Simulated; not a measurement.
# Ca2Cd2O8, r2SCAN: a self-consistent calculation at fixed positions

Program: an electronic-structure code (development build), plane waves with its own PAW datasets. The cell is a known structure type with other elements put in, at an estimated volume, with no exact symmetry. It was generated, and needn't be a real material.

## Input

Lengths are in Å, energies in eV and positions fractional. Keys for the starting density, mixing and convergence are left out.

```yaml
crystal:
  lattice:
    - [5.2949659, 0.0028663, -0.00193127]
    - [0.00333984, 6.16764552, 0.00674088]
    - [-0.14349979, 0.00575568, 5.32842751]
  atoms:
    - { symbol: Ca, position: [0.990417, 0.166795, 0.248072] }
    - { symbol: Ca, position: [0.007733, 0.815105, 0.745633] }
    - { symbol: Cd, position: [0.49633, 0.306395, 0.760059] }
    - { symbol: Cd, position: [0.496089, 0.697966, 0.241136] }
    - { symbol: O, position: [0.235649, 0.385586, 0.3754] }
    - { symbol: O, position: [0.754954, 0.374523, 0.122059] }
    - { symbol: O, position: [0.760261, 0.625095, 0.618668] }
    - { symbol: O, position: [0.247626, 0.631458, 0.881962] }
    - { symbol: O, position: [0.191744, 0.092619, 0.936922] }
    - { symbol: O, position: [0.78867, 0.091917, 0.535219] }
    - { symbol: O, position: [0.807542, 0.903597, 0.053376] }
    - { symbol: O, position: [0.19046, 0.910396, 0.460043] }
kpoints:
  mp_grid: { grid: [4, 3, 4], shift: [0.5, 0.0, 0.0] }
magnetization:
  spin_polarized: false
scf:
  occupations: { method: gaussian, width: 0.0454 }
  lower_state_search: "off"
hamiltonian:
  pseudopotentials: { kind: paw }
  xc: r2scan
basis:
  ecutwfc: 500
```

## Result

- Free energy: -24706.2231 eV per cell, -2058.8519 eV per atom (its zero depends on the PAW datasets)
- Energy extrapolated to zero smearing: -24706.2097 eV per cell
- Valence electrons: 108
- k-points at the start of the run: 24
- Spin: not polarised

Electrons near each atom are the smooth valence density's integral over a sphere (radii in Å: Ca 1.40, Cd 1.40, O 0.95). The spheres may overlap, only waves up to 11 Å⁻¹ are summed, and the values aren't ionic charges.

| Atom | Electrons |
|---|---|
| Ca 1 | 9.79 |
| Ca 2 | 10.05 |
| Cd 3 | 18.41 |
| Cd 4 | 18.41 |
| O 5 | 5.40 |
| O 6 | 5.45 |
| O 7 | 5.44 |
| O 8 | 5.49 |
| O 9 | 5.44 |
| O 10 | 5.43 |
| O 11 | 5.45 |
| O 12 | 5.47 |

Long-wave Fourier components of the smooth valence density, as its integral over the cell times exp(-iG·r), in electrons:

| h k l | d, Å | Re | Im |
|---|---|---|---|
| 0 1 0 | 6.168 | -1.55 | 1.07 |
| 0 0 1 | 5.328 | 1.59 | -0.09 |
| 1 0 0 | 5.293 | -9.88 | -0.48 |
| 0 1 1 | 4.036 | 9.40 | -0.78 |
| 0 1 -1 | 4.028 | -11.2 | 0.34 |
| 1 1 0 | 4.019 | 22.5 | 0.93 |
| 1 -1 0 | 4.014 | 20.5 | 0.04 |
| 1 0 -1 | 3.808 | -3.71 | -0.15 |
| 1 0 1 | 3.705 | -0.12 | -0.60 |
| 1 -1 -1 | 3.241 | -37.2 | -0.48 |
| 1 1 -1 | 3.239 | 36.5 | 0.53 |
| 1 1 1 | 3.179 | -33.4 | -1.58 |
| 1 -1 1 | 3.173 | 38.2 | 0.85 |
| 0 2 0 | 3.084 | -20.8 | -0.21 |

This state isn't known to be the ground state.
